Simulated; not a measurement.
# Br2B6Pr4, PBE: a self-consistent calculation at fixed positions

Program: an electronic-structure code (development build), plane waves with its own PAW datasets. The cell is a known structure type with other elements put in, then strained and with its atoms displaced. It was generated, and needn't be a real material.

## Input

Lengths are in Å, energies in eV and positions fractional. Keys for the starting density, mixing and convergence are left out.

```yaml
crystal:
  lattice:
    - [3.888705, 0.006005, -0.024786]
    - [-1.939152, 3.349505, -0.061955]
    - [-0.098041, -0.339582, 15.426912]
  atoms:
    - { symbol: Br, position: [0.031622, 0.989059, 0.502666] }
    - { symbol: Br, position: [0.032646, 0.005361, 0.016037] }
    - { symbol: B, position: [0.690993, 0.817985, 0.261662] }
    - { symbol: B, position: [0.917932, 0.664416, 0.746299] }
    - { symbol: B, position: [0.175724, 0.868405, 0.248848] }
    - { symbol: B, position: [0.390368, 0.157582, 0.753396] }
    - { symbol: B, position: [0.166088, 0.313124, 0.239705] }
    - { symbol: B, position: [0.922318, 0.195773, 0.747089] }
    - { symbol: Pr, position: [0.658931, 0.319789, 0.380077] }
    - { symbol: Pr, position: [0.33568, 0.70767, 0.869562] }
    - { symbol: Pr, position: [0.657817, 0.33777, 0.118913] }
    - { symbol: Pr, position: [0.357804, 0.675086, 0.624656] }
kpoints:
  mp_grid: { grid: [5, 5, 2], shift: [0.5, 0.5, 0.0] }
magnetization:
  spin_polarized: false
scf:
  occupations: { method: fermi_dirac }
  lower_state_search: "off"
hamiltonian:
  pseudopotentials: { kind: paw }
  xc: pbe
basis:
  ecutwfc: 420
```

## Result

- Free energy: -34242.1618 eV per cell, -2853.5135 eV per atom (its zero depends on the PAW datasets)
- Energy extrapolated to zero smearing: -34241.4575 eV per cell
- Valence electrons: 84
- k-points at the start of the run: 26
- Spin: not polarised

Electrons near each atom are the smooth valence density's integral over a sphere (radii in Å: Br 1.40, B 1.15, Pr 1.40). The spheres may overlap, only waves up to 11 Å⁻¹ are summed, and the values aren't ionic charges.

| Atom | Electrons |
|---|---|
| Br 1 | 6.31 |
| Br 2 | 6.35 |
| B 3 | 2.84 |
| B 4 | 2.97 |
| B 5 | 2.90 |
| B 6 | 2.92 |
| B 7 | 2.87 |
| B 8 | 2.91 |
| Pr 9 | 10.57 |
| Pr 10 | 10.62 |
| Pr 11 | 10.66 |
| Pr 12 | 10.61 |

Long-wave Fourier components of the smooth valence density, as its integral over the cell times exp(-iG·r), in electrons:

| h k l | d, Å | Re | Im |
|---|---|---|---|
| 0 0 1 | 15.415 | -0.37 | 0.36 |
| 0 0 2 | 7.707 | -3.33 | -1.56 |
| 0 0 3 | 5.138 | -0.63 | -3.45 |
| 0 0 4 | 3.854 | -11.3 | -3.09 |
| 1 0 0 | 3.367 | -5.37 | -1.98 |
| 1 -1 0 | 3.359 | -5.42 | -3.04 |
| 0 1 0 | 3.350 | -2.37 | 0.44 |
| 1 0 -1 | 3.312 | -12.5 | -0.44 |
| 0 1 -1 | 3.304 | 14.0 | -0.28 |
| 1 -1 1 | 3.290 | -13.3 | -3.90 |
| 1 -1 -1 | 3.275 | 11.9 | 1.78 |
| 1 0 1 | 3.267 | 13.4 | -0.60 |
| 0 1 1 | 3.244 | -13.0 | -0.20 |
| 1 0 -2 | 3.124 | 3.37 | 0.98 |

This state isn't known to be the ground state.
